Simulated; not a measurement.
# Y2Ta2P2, r2SCAN: a self-consistent calculation at fixed positions

Program: an electronic-structure code (development build), plane waves with its own PAW datasets. The cell is a known structure type with other elements put in, at an estimated volume. It was generated, and needn't be a real material.

## Input

Lengths are in Å, energies in eV and positions fractional. Keys for the starting density, mixing and convergence are left out.

```yaml
crystal:
  lattice:
    - [3.586798, 0.0, 0.0]
    - [0.0, 3.586798, 0.0]
    - [0.0, 0.0, 9.080501]
  atoms:
    - { symbol: "Y", position: [0.0, 0.5, 0.9] }
    - { symbol: "Y", position: [0.5, 0.0, 0.1] }
    - { symbol: Ta, position: [0.0, 0.5, 0.335] }
    - { symbol: Ta, position: [0.5, 0.0, 0.665] }
    - { symbol: P, position: [0.0, 0.5, 0.617] }
    - { symbol: P, position: [0.5, 0.0, 0.383] }
kpoints:
  mp_grid: { grid: [5, 5, 2], shift: [0.5, 0.5, 0.5] }
magnetization:
  spin_polarized: false
scf:
  occupations: { method: gaussian, width: 0.0157 }
  lower_state_search: "off"
hamiltonian:
  pseudopotentials: { kind: paw }
  xc: r2scan
basis:
  ecutwfc: 500
```

## Result

- Free energy: -29127.6433 eV per cell, -4854.6072 eV per atom (its zero depends on the PAW datasets)
- Energy extrapolated to zero smearing: -29127.6425 eV per cell
- Valence electrons: 58
- k-points at the start of the run: 6
- Spin: not polarised

Electrons near each atom are the smooth valence density's integral over a sphere (radii in Å: Y 1.40, Ta 1.40, P 1.39). The spheres may overlap, only waves up to 11 Å⁻¹ are summed, and the values aren't ionic charges.

| Atom | Electrons |
|---|---|
| Y 1 | 9.12 |
| Y 2 | 9.12 |
| Ta 3 | 11.16 |
| Ta 4 | 11.16 |
| P 5 | 5.04 |
| P 6 | 5.04 |

Long-wave Fourier components of the smooth valence density, as its integral over the cell times exp(-iG·r), in electrons:

| h k l | d, Å | Re | Im |
|---|---|---|---|
| 0 0 1 | 9.081 | -2.63 | 0.00 |
| 0 0 2 | 4.540 | -3.78 | 0.00 |
| 0 1 1 | 3.336 | 0.00 | 2.75 |
| 0 1 -1 | 3.336 | 0.00 | -2.75 |
| 1 0 1 | 3.336 | 0.00 | -2.75 |
| 1 0 -1 | 3.336 | 0.00 | 2.75 |
| 0 0 3 | 3.027 | 11.5 | 0.00 |
| 0 1 2 | 2.814 | 0.00 | -16.6 |
| 0 1 -2 | 2.814 | 0.00 | 16.6 |
| 1 0 2 | 2.814 | 0.00 | 16.6 |
| 1 0 -2 | 2.814 | 0.00 | -16.6 |
| 1 1 0 | 2.536 | -21.3 | 0.00 |
| 1 -1 0 | 2.536 | -21.3 | 0.00 |
| 1 1 1 | 2.443 | 0.09 | 0.00 |

This state isn't known to be the ground state.
